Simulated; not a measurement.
# Rh3As3Fe3, a composed functional: a self-consistent calculation at fixed positions

Program: an electronic-structure code (development build), plane waves with its own PAW datasets. The cell is a crystal's, with a point defect. It was generated, and needn't be a real material.

## Input

Lengths are in Å, energies in eV and positions fractional. Keys for the starting density, mixing and convergence are left out.

```yaml
crystal:
  lattice:
    - [6.383115, 0.001749, -0.020282]
    - [-3.190042, 5.482527, 0.033461]
    - [-0.011477, 0.015238, 3.620622]
  atoms:
    - { symbol: Rh, position: [0.263398, 0.002457, 0.01001] }
    - { symbol: Rh, position: [0.734277, 0.735197, 0.989527] }
    - { symbol: As, position: [0.990976, 0.247674, 0.009063] }
    - { symbol: Rh, position: [0.323735, 0.661981, 0.98929] }
    - { symbol: As, position: [0.648564, 0.328914, 0.001645] }
    - { symbol: As, position: [0.001025, 0.999954, 0.496935] }
    - { symbol: Fe, position: [0.579962, 0.994768, 0.508459] }
    - { symbol: Fe, position: [0.406555, 0.411794, 0.501706] }
    - { symbol: Fe, position: [0.998621, 0.590793, 0.47986] }
kpoints:
  mp_grid: { grid: [3, 4, 5], shift: [0.5, 0.0, 0.0] }
magnetization:
  spin_polarized: false
scf:
  occupations: { method: fermi_dirac }
  lower_state_search: "off"
hamiltonian:
  pseudopotentials: { kind: paw }
  xc: { exchange: b88, correlation: none }
basis:
  ecutwfc: 420
```

## Result

- Free energy: -46889.5928 eV per cell, -5209.9548 eV per atom (its zero depends on the PAW datasets)
- Energy extrapolated to zero smearing: -46889.3171 eV per cell
- Valence electrons: 144
- k-points at the start of the run: 31
- Spin: not polarised

Electrons near each atom are the smooth valence density's integral over a sphere (radii in Å: Rh 1.40, As 1.40, Fe 1.40). The spheres may overlap, only waves up to 11 Å⁻¹ are summed, and the values aren't ionic charges.

| Atom | Electrons |
|---|---|
| Rh 1 | 16.69 |
| Rh 2 | 16.60 |
| As 3 | 14.44 |
| Rh 4 | 16.62 |
| As 5 | 14.63 |
| As 6 | 14.73 |
| Fe 7 | 15.57 |
| Fe 8 | 15.62 |
| Fe 9 | 15.56 |

Long-wave Fourier components of the smooth valence density, as its integral over the cell times exp(-iG·r), in electrons:

| h k l | d, Å | Re | Im |
|---|---|---|---|
| 1 0 0 | 5.518 | -1.13 | -2.94 |
| 1 -1 0 | 5.515 | 2.90 | -1.02 |
| 0 1 0 | 5.483 | 2.66 | 3.04 |
| 0 0 1 | 3.620 | 10.2 | -0.90 |
| 2 -1 0 | 3.192 | 5.03 | 2.61 |
| 1 1 0 | 3.173 | 4.80 | 1.13 |
| 1 -2 0 | 3.171 | 4.61 | 0.91 |
| 1 -1 -1 | 3.040 | -0.55 | -1.67 |
| 0 1 1 | 3.033 | -3.90 | 0.68 |
| 1 0 -1 | 3.029 | -3.74 | 3.06 |
| 1 0 1 | 3.025 | -5.41 | -3.23 |
| 1 -1 1 | 3.013 | -4.43 | 0.49 |
| 0 1 -1 | 3.010 | -1.56 | -0.26 |
| 2 0 0 | 2.759 | 11.5 | 0.57 |

This state isn't known to be the ground state.
